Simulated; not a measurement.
# TlSr, a composed functional: a self-consistent calculation at fixed positions

Program: an electronic-structure code (development build), plane waves with its own PAW datasets. The cell is a known structure type with other elements put in, at an estimated volume. It was generated, and needn't be a real material.

## Input

Lengths are in Å, energies in eV and positions fractional. Keys for the starting density, mixing and convergence are left out.

```yaml
crystal:
  lattice:
    - [3.986916, 0.0, 0.0]
    - [0.0, 3.986916, 0.0]
    - [0.0, 0.0, 3.986916]
  atoms:
    - { symbol: Tl, position: [0.5, 0.5, 0.5] }
    - { symbol: Sr, position: [0.0, 0.0, 0.0] }
kpoints:
  mp_grid: { grid: [5, 5, 5], shift: [0.5, 0.5, 0.5] }
magnetization:
  spin_polarized: false
scf:
  occupations: { method: fermi_dirac, width: 0.1461 }
  lower_state_search: "off"
hamiltonian:
  pseudopotentials: { kind: paw }
  xc: { exchange: { pbe: 0.6, rpw86: 0.4 }, correlation: lyp }
basis:
  ecutwfc: 420
```

## Result

- Free energy: -15021.4515 eV per cell, -7510.7257 eV per atom (its zero depends on the PAW datasets)
- Energy extrapolated to zero smearing: -15021.4038 eV per cell
- Valence electrons: 23
- k-points at the start of the run: 10
- Spin: not polarised

Electrons near each atom are the smooth valence density's integral over a sphere (radii in Å: Tl 1.40, Sr 1.40). The spheres may overlap, only waves up to 11 Å⁻¹ are summed, and the values aren't ionic charges.

| Atom | Electrons |
|---|---|
| Tl 1 | 11.38 |
| Sr 2 | 8.07 |

Long-wave Fourier components of the smooth valence density, as its integral over the cell times exp(-iG·r), in electrons:

| h k l | d, Å | Re | Im |
|---|---|---|---|
| 0 0 1 | 3.987 | -2.86 | 0.00 |
| 0 1 0 | 3.987 | -2.86 | 0.00 |
| 1 0 0 | 3.987 | -2.86 | 0.00 |
| 0 1 1 | 2.819 | 10.7 | 0.00 |
| 0 1 -1 | 2.819 | 10.7 | 0.00 |
| 1 0 1 | 2.819 | 10.7 | 0.00 |
| 1 0 -1 | 2.819 | 10.7 | 0.00 |
| 1 1 0 | 2.819 | 10.7 | 0.00 |
| 1 -1 0 | 2.819 | 10.7 | 0.00 |
| 1 1 1 | 2.302 | -1.56 | 0.00 |
| 1 1 -1 | 2.302 | -1.56 | 0.00 |
| 1 -1 1 | 2.302 | -1.56 | 0.00 |
| 1 -1 -1 | 2.302 | -1.56 | 0.00 |
| 0 0 2 | 1.994 | 6.01 | 0.00 |

This state isn't known to be the ground state.
